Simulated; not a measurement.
# Se7La4Cu4, PBE: a self-consistent calculation at fixed positions

Program: an electronic-structure code (development build), plane waves with its own PAW datasets. The cell is a crystal's, with a point defect. It was generated, and needn't be a real material.

## Input

Lengths are in Å, energies in eV and positions fractional. Keys for the starting density, mixing and convergence are left out.

```yaml
crystal:
  lattice:
    - [6.954388, -0.093764, 0.085309]
    - [-0.104325, 7.515, 0.096714]
    - [-0.879688, 0.104175, 6.910796]
  atoms:
    - { symbol: Se, position: [0.58003, 0.277846, 0.990036] }
    - { symbol: Se, position: [0.406665, 0.771023, 0.498298] }
    - { symbol: Se, position: [0.427104, 0.720959, 0.013142] }
    - { symbol: Se, position: [0.583234, 0.205368, 0.483082] }
    - { symbol: La, position: [0.319792, 0.051833, 0.198861] }
    - { symbol: La, position: [0.676189, 0.538507, 0.322009] }
    - { symbol: La, position: [0.667015, 0.944331, 0.813606] }
    - { symbol: La, position: [0.298111, 0.441798, 0.705309] }
    - { symbol: Se, position: [0.105668, 0.395082, 0.283409] }
    - { symbol: Se, position: [0.893614, 0.867403, 0.218663] }
    - { symbol: Se, position: [0.909213, 0.633212, 0.73433] }
    - { symbol: Cu, position: [0.069197, 0.687107, 0.049779] }
    - { symbol: Cu, position: [0.934074, 0.153187, 0.431531] }
    - { symbol: Cu, position: [0.910852, 0.332497, 0.938759] }
    - { symbol: Cu, position: [0.075795, 0.820121, 0.552115] }
kpoints:
  mp_grid: { grid: [3, 3, 3], shift: [0.5, 0.5, 0.5] }
magnetization:
  spin_polarized: false
scf:
  occupations: { method: fermi_dirac }
  lower_state_search: "off"
hamiltonian:
  pseudopotentials: { kind: paw }
  xc: pbe
basis:
  ecutwfc: 420
```

## Result

- Free energy: -89801.3398 eV per cell, -5986.7560 eV per atom (its zero depends on the PAW datasets)
- Energy extrapolated to zero smearing: -89801.2966 eV per cell
- Valence electrons: 232
- k-points at the start of the run: 14
- Spin: not polarised

Electrons near each atom are the smooth valence density's integral over a sphere (radii in Å: Se 1.40, La 1.40, Cu 1.40). The spheres may overlap, only waves up to 11 Å⁻¹ are summed, and the values aren't ionic charges.

| Atom | Electrons |
|---|---|
| Se 1 | 15.23 |
| Se 2 | 15.22 |
| Se 3 | 15.21 |
| Se 4 | 15.21 |
| La 5 | 8.22 |
| La 6 | 8.23 |
| La 7 | 8.25 |
| La 8 | 8.18 |
| Se 9 | 15.09 |
| Se 10 | 15.19 |
| Se 11 | 15.25 |
| Cu 12 | 18.63 |
| Cu 13 | 18.37 |
| Cu 14 | 18.33 |
| Cu 15 | 18.59 |

Long-wave Fourier components of the smooth valence density, as its integral over the cell times exp(-iG·r), in electrons:

| h k l | d, Å | Re | Im |
|---|---|---|---|
| 0 1 0 | 7.511 | -8.95 | 15.0 |
| 0 0 1 | 6.919 | -1.35 | -16.4 |
| 1 0 0 | 6.908 | 33.6 | 7.92 |
| 1 0 -1 | 5.192 | 4.31 | 14.9 |
| 0 1 1 | 5.158 | -34.2 | -9.52 |
| 1 -1 0 | 5.146 | -37.2 | -5.05 |
| 1 1 0 | 5.025 | 20.3 | 19.1 |
| 0 1 -1 | 5.023 | -17.0 | 13.0 |
| 1 0 1 | 4.633 | -10.3 | -2.09 |
| 1 -1 -1 | 4.349 | -26.0 | 10.4 |
| 1 1 -1 | 4.197 | -10.5 | 5.42 |
| 1 1 1 | 3.946 | -20.8 | -3.61 |
| 1 -1 1 | 3.940 | -7.10 | -17.1 |
| 0 2 0 | 3.756 | -62.5 | 9.45 |

This state isn't known to be the ground state.
